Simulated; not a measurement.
# Br8Pa2, PBE: a self-consistent calculation at fixed positions

Program: an electronic-structure code (development build), plane waves with its own PAW datasets. The cell is strained, with displaced atoms. It was generated, and needn't be a real material.

## Input

Lengths are in Å, energies in eV and positions fractional. Keys for the starting density, mixing and convergence are left out.

```yaml
crystal:
  lattice:
    - [-4.471599, 4.591654, 4.02683]
    - [4.428984, -4.56531, 3.950357]
    - [4.459681, 4.553392, -3.997616]
  atoms:
    - { symbol: Br, position: [0.373863, 0.803264, 0.557738] }
    - { symbol: Br, position: [0.807107, 0.757109, 0.431607] }
    - { symbol: Br, position: [0.735086, 0.789886, 0.936368] }
    - { symbol: Br, position: [0.81763, 0.365719, 0.060878] }
    - { symbol: Br, position: [0.650474, 0.199802, 0.444429] }
    - { symbol: Br, position: [0.188663, 0.629774, 0.935044] }
    - { symbol: Br, position: [0.252853, 0.194471, 0.041371] }
    - { symbol: Br, position: [0.206742, 0.256388, 0.569561] }
    - { symbol: Pa, position: [0.114091, 0.859826, 0.242685] }
    - { symbol: Pa, position: [0.868557, 0.119957, 0.74445] }
kpoints:
  mp_grid: { grid: [3, 3, 3], shift: [0.0, 0.0, 0.0] }
magnetization:
  spin_polarized: false
scf:
  occupations: { method: fermi_dirac }
  lower_state_search: "off"
hamiltonian:
  pseudopotentials: { kind: paw }
  xc: pbe
basis:
  ecutwfc: 420
```

## Result

- Free energy: -49575.1583 eV per cell, -4957.5158 eV per atom (its zero depends on the PAW datasets)
- Energy extrapolated to zero smearing: -49574.8534 eV per cell
- Valence electrons: 82
- k-points at the start of the run: 14
- Spin: not polarised

Electrons near each atom are the smooth valence density's integral over a sphere (radii in Å: Br 1.40, Pa 1.40). The spheres may overlap, only waves up to 11 Å⁻¹ are summed, and the values aren't ionic charges.

| Atom | Electrons |
|---|---|
| Br 1 | 6.10 |
| Br 2 | 6.15 |
| Br 3 | 6.09 |
| Br 4 | 6.15 |
| Br 5 | 6.10 |
| Br 6 | 6.13 |
| Br 7 | 6.09 |
| Br 8 | 6.10 |
| Pa 9 | 9.60 |
| Pa 10 | 9.63 |

Long-wave Fourier components of the smooth valence density, as its integral over the cell times exp(-iG·r), in electrons:

| h k l | d, Å | Re | Im |
|---|---|---|---|
| 1 -1 0 | 6.382 | -0.12 | 0.98 |
| 0 0 1 | 6.365 | 0.35 | 1.04 |
| 1 0 0 | 6.031 | 13.8 | 1.02 |
| 0 1 -1 | 5.992 | -15.4 | -0.25 |
| 1 0 -1 | 5.968 | 12.7 | 0.10 |
| 0 1 0 | 5.905 | 12.3 | 0.80 |
| 1 -1 1 | 4.572 | -20.1 | -0.37 |
| 1 -1 -1 | 4.444 | 20.0 | -1.79 |
| 1 1 -1 | 3.988 | -2.03 | -0.25 |
| 2 -1 0 | 3.641 | -1.20 | -1.66 |
| 1 0 1 | 3.621 | 1.63 | -1.78 |
| 0 1 -2 | 3.618 | 0.97 | -0.65 |
| 1 -2 1 | 3.610 | -1.11 | 0.33 |
| 2 -1 -1 | 3.594 | -1.17 | 0.90 |

This state isn't known to be the ground state.
